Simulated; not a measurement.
# Ag4Ge4Ca2, PBE: a self-consistent calculation at fixed positions

Program: an electronic-structure code (development build), plane waves with its own PAW datasets. The cell is strained, with displaced atoms. It was generated, and needn't be a real material.

## Input

Lengths are in Å, energies in eV and positions fractional. Keys for the starting density, mixing and convergence are left out.

```yaml
crystal:
  lattice:
    - [0.115838, 8.54002, -0.028871]
    - [4.301776, 0.057919, 0.127455]
    - [2.018983, 2.182184, -5.52974]
  atoms:
    - { symbol: Ag, position: [0.377501, 0.253633, 0.514806] }
    - { symbol: Ag, position: [0.920907, 0.262938, 0.428289] }
    - { symbol: Ag, position: [0.185546, 0.798082, 0.447723] }
    - { symbol: Ag, position: [0.585973, 0.786517, 0.533011] }
    - { symbol: Ge, position: [0.217413, 0.39818, 0.223748] }
    - { symbol: Ge, position: [0.75191, 0.452392, 0.197673] }
    - { symbol: Ge, position: [0.25968, 0.613364, 0.812523] }
    - { symbol: Ge, position: [0.805289, 0.650471, 0.760558] }
    - { symbol: Ca, position: [0.010669, 0.989927, 0.014632] }
    - { symbol: Ca, position: [0.500054, 0.065396, 0.013252] }
kpoints:
  mp_grid: { grid: [3, 5, 3], shift: [0.0, 0.5, 0.0] }
magnetization:
  spin_polarized: false
scf:
  occupations: { method: fermi_dirac }
  lower_state_search: "off"
hamiltonian:
  pseudopotentials: { kind: paw }
  xc: pbe
basis:
  ecutwfc: 420
```

## Result

- Free energy: -51177.0782 eV per cell, -5117.7078 eV per atom (its zero depends on the PAW datasets)
- Energy extrapolated to zero smearing: -51177.0200 eV per cell
- Valence electrons: 152
- k-points at the start of the run: 23
- Spin: not polarised

Electrons near each atom are the smooth valence density's integral over a sphere (radii in Å: Ag 1.40, Ge 1.40, Ca 1.40). The spheres may overlap, only waves up to 11 Å⁻¹ are summed, and the values aren't ionic charges.

| Atom | Electrons |
|---|---|
| Ag 1 | 18.20 |
| Ag 2 | 18.27 |
| Ag 3 | 18.32 |
| Ag 4 | 18.08 |
| Ge 5 | 13.34 |
| Ge 6 | 13.01 |
| Ge 7 | 13.11 |
| Ge 8 | 12.83 |
| Ca 9 | 8.50 |
| Ca 10 | 8.40 |

Long-wave Fourier components of the smooth valence density, as its integral over the cell times exp(-iG·r), in electrons:

| h k l | d, Å | Re | Im |
|---|---|---|---|
| 1 0 0 | 7.953 | 1.09 | -12.2 |
| 1 0 1 | 5.630 | 4.35 | -3.75 |
| 0 0 1 | 5.579 | -36.1 | -9.23 |
| 0 1 0 | 4.089 | -15.2 | 3.08 |
| 2 0 1 | 3.997 | -10.7 | -1.61 |
| 2 0 0 | 3.977 | -21.9 | 6.83 |
| 1 0 -1 | 3.943 | 8.58 | 17.6 |
| 0 1 1 | 3.932 | -30.5 | 2.66 |
| 1 1 1 | 3.791 | -7.66 | 4.78 |
| 1 -1 0 | 3.776 | -2.89 | 1.99 |
| 1 1 0 | 3.512 | -6.81 | -7.05 |
| 1 -1 -1 | 3.308 | 0.00 | -14.2 |
| 2 1 1 | 3.070 | -3.33 | -0.68 |
| 1 0 2 | 2.994 | -1.03 | 7.62 |

This state isn't known to be the ground state.
